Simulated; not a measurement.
# Ge8Nd4Li4, PBE: a self-consistent calculation at fixed positions

Program: an electronic-structure code (development build), plane waves with its own PAW datasets. The cell is disordered. It was generated, and needn't be a real material.

## Input

Lengths are in Å, energies in eV and positions fractional. Keys for the starting density, mixing and convergence are left out.

```yaml
crystal:
  lattice:
    - [7.938522, 1.650832, 0.635472]
    - [-0.926416, 7.182351, 0.163505]
    - [-1.109049, -0.473253, 6.020196]
  atoms:
    - { symbol: Ge, position: [0.407977, 0.393282, 0.452865] }
    - { symbol: Ge, position: [0.477162, 0.106844, 0.000995] }
    - { symbol: Ge, position: [0.040418, 0.123417, 0.472217] }
    - { symbol: Ge, position: [0.064727, 0.866766, 0.791119] }
    - { symbol: Ge, position: [0.55604, 0.717463, 0.380082] }
    - { symbol: Ge, position: [0.157467, 0.071676, 0.113381] }
    - { symbol: Ge, position: [0.337281, 0.061517, 0.605398] }
    - { symbol: Ge, position: [0.314229, 0.718487, 0.601038] }
    - { symbol: Nd, position: [0.043396, 0.516985, 0.336761] }
    - { symbol: Nd, position: [0.220672, 0.403442, 0.857747] }
    - { symbol: Nd, position: [0.785704, 0.861473, 0.074669] }
    - { symbol: Nd, position: [0.696606, 0.08306, 0.571525] }
    - { symbol: Li, position: [0.880177, 0.253149, 0.987965] }
    - { symbol: Li, position: [0.739825, 0.530294, 0.752436] }
    - { symbol: Li, position: [0.66628, 0.398107, 0.244303] }
    - { symbol: Li, position: [0.357624, 0.792825, 0.032356] }
kpoints:
  mp_grid: { grid: [3, 3, 3], shift: [0.5, 0.0, 0.5] }
magnetization:
  spin_polarized: false
scf:
  occupations: { method: fermi_dirac }
  lower_state_search: "off"
hamiltonian:
  pseudopotentials: { kind: paw }
  xc: pbe
basis:
  ecutwfc: 420
```

## Result

- Free energy: -64497.3184 eV per cell, -4031.0824 eV per atom (its zero depends on the PAW datasets)
- Energy extrapolated to zero smearing: -64496.0879 eV per cell
- Valence electrons: 180
- k-points at the start of the run: 14
- Spin: not polarised

Electrons near each atom are the smooth valence density's integral over a sphere (radii in Å: Ge 1.40, Nd 1.40, Li 1.40). The spheres may overlap, only waves up to 11 Å⁻¹ are summed, and the values aren't ionic charges.

| Atom | Electrons |
|---|---|
| Ge 1 | 12.92 |
| Ge 2 | 12.89 |
| Ge 3 | 13.03 |
| Ge 4 | 12.92 |
| Ge 5 | 12.88 |
| Ge 6 | 12.99 |
| Ge 7 | 13.09 |
| Ge 8 | 13.12 |
| Nd 9 | 11.58 |
| Nd 10 | 11.59 |
| Nd 11 | 11.59 |
| Nd 12 | 11.58 |
| Li 13 | 2.77 |
| Li 14 | 2.49 |
| Li 15 | 2.77 |
| Li 16 | 2.91 |

Long-wave Fourier components of the smooth valence density, as its integral over the cell times exp(-iG·r), in electrons:

| h k l | d, Å | Re | Im |
|---|---|---|---|
| 1 0 0 | 8.056 | -4.87 | -34.3 |
| 0 1 0 | 7.220 | 28.7 | -4.32 |
| 0 0 1 | 6.097 | -22.0 | 3.16 |
| 1 1 0 | 5.589 | -4.56 | 1.91 |
| 1 -1 0 | 5.186 | 14.8 | 4.57 |
| 1 0 -1 | 5.151 | -3.97 | 7.51 |
| 0 1 -1 | 4.711 | 15.4 | -12.4 |
| 1 0 1 | 4.617 | 27.9 | 8.56 |
| 0 1 1 | 4.608 | 11.2 | 9.87 |
| 1 1 -1 | 4.332 | -4.80 | -1.95 |
| 1 -1 -1 | 4.066 | -9.65 | -4.71 |
| 2 0 0 | 4.028 | 4.87 | -6.92 |
| 1 1 1 | 3.936 | -32.5 | 21.6 |
| 1 -1 1 | 3.844 | 11.5 | -31.1 |

This state isn't known to be the ground state.
